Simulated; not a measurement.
# YFeSiPt2, r2SCAN0: a self-consistent calculation at fixed positions

Program: an electronic-structure code (development build), plane waves with its own PAW datasets. The cell is a crystal's, with a point defect. It was generated, and needn't be a real material.

## Input

Lengths are in Å, energies in eV and positions fractional. Keys for the starting density, mixing and convergence are left out.

```yaml
crystal:
  lattice:
    - [0.000762, 4.10975, 0.000847]
    - [4.111597, 0.000762, 0.000584]
    - [2.05549, 2.054257, -4.845776]
  atoms:
    - { symbol: "Y", position: [0.975813, 0.001509, 0.992181] }
    - { symbol: Fe, position: [0.353375, 0.401039, 0.223597], spin: 4.0 }
    - { symbol: Si, position: [0.649975, 0.592873, 0.768943] }
    - { symbol: Pt, position: [0.709223, 0.216394, 0.512525] }
    - { symbol: Pt, position: [0.224399, 0.752708, 0.516071] }
kpoints:
  mp_grid: { grid: [3, 3, 2], shift: [0, 0, 0] }
magnetization:
  spin_polarized: true
scf:
  occupations: { method: fermi_dirac }
hamiltonian:
  pseudopotentials: { kind: paw }
  xc: r2scan0
basis:
  ecutwfc: 500
```

## Result

The hybrid ran on the mesh above. Its free energy and density were then corrected to a 5×5×4 mesh, by adding the change that an r2SCAN run showed between the two meshes.

- Free energy: -34052.1712 eV per cell, -6810.4342 eV per atom (its zero depends on the PAW datasets)
- Valence electrons: 67
- k-points at the start of the run: 10
- Spin: collinear
- Total spin moment of the cell: about 3.2 μB

Electrons near each atom are the smooth valence density's integral over a sphere (radii in Å: Y 1.40, Fe 1.40, Si 1.40, Pt 1.40). The spheres may overlap, only waves up to 11 Å⁻¹ are summed, and the values aren't ionic charges. The spin moments are the program's own, from other spheres that don't overlap.

| Atom | Electrons | Spin moment, μB |
|---|---|---|
| Y 1 | 8.83 | -0.06 |
| Fe 2 | 15.88 | 3.21 |
| Si 3 | 4.23 | -0.06 |
| Pt 4 | 17.34 | 0.08 |
| Pt 5 | 17.40 | 0.03 |

Long-wave Fourier components of the smooth valence density, as its integral over the cell times exp(-iG·r), in electrons:

| h k l | d, Å | Re | Im |
|---|---|---|---|
| 0 0 1 | 4.846 | -18.8 | -8.12 |
| 0 1 0 | 3.785 | -2.38 | -6.21 |
| 0 1 1 | 3.785 | -6.93 | 7.83 |
| 1 0 0 | 3.784 | -3.51 | -7.91 |
| 1 0 1 | 3.783 | -4.94 | 6.57 |
| 1 1 1 | 2.907 | -3.44 | -2.09 |
| 1 -1 0 | 2.906 | -4.49 | 1.35 |
| 0 1 -1 | 2.541 | 7.03 | -9.28 |
| 1 0 -1 | 2.541 | 12.1 | -6.44 |
| 0 1 2 | 2.540 | 12.8 | 8.06 |
| 1 0 2 | 2.539 | 6.11 | 10.1 |
| 1 1 0 | 2.494 | 21.1 | 15.5 |
| 1 1 2 | 2.493 | 24.4 | -5.90 |
| 1 -1 -1 | 2.493 | 20.0 | 13.5 |

This state isn't known to be the ground state.
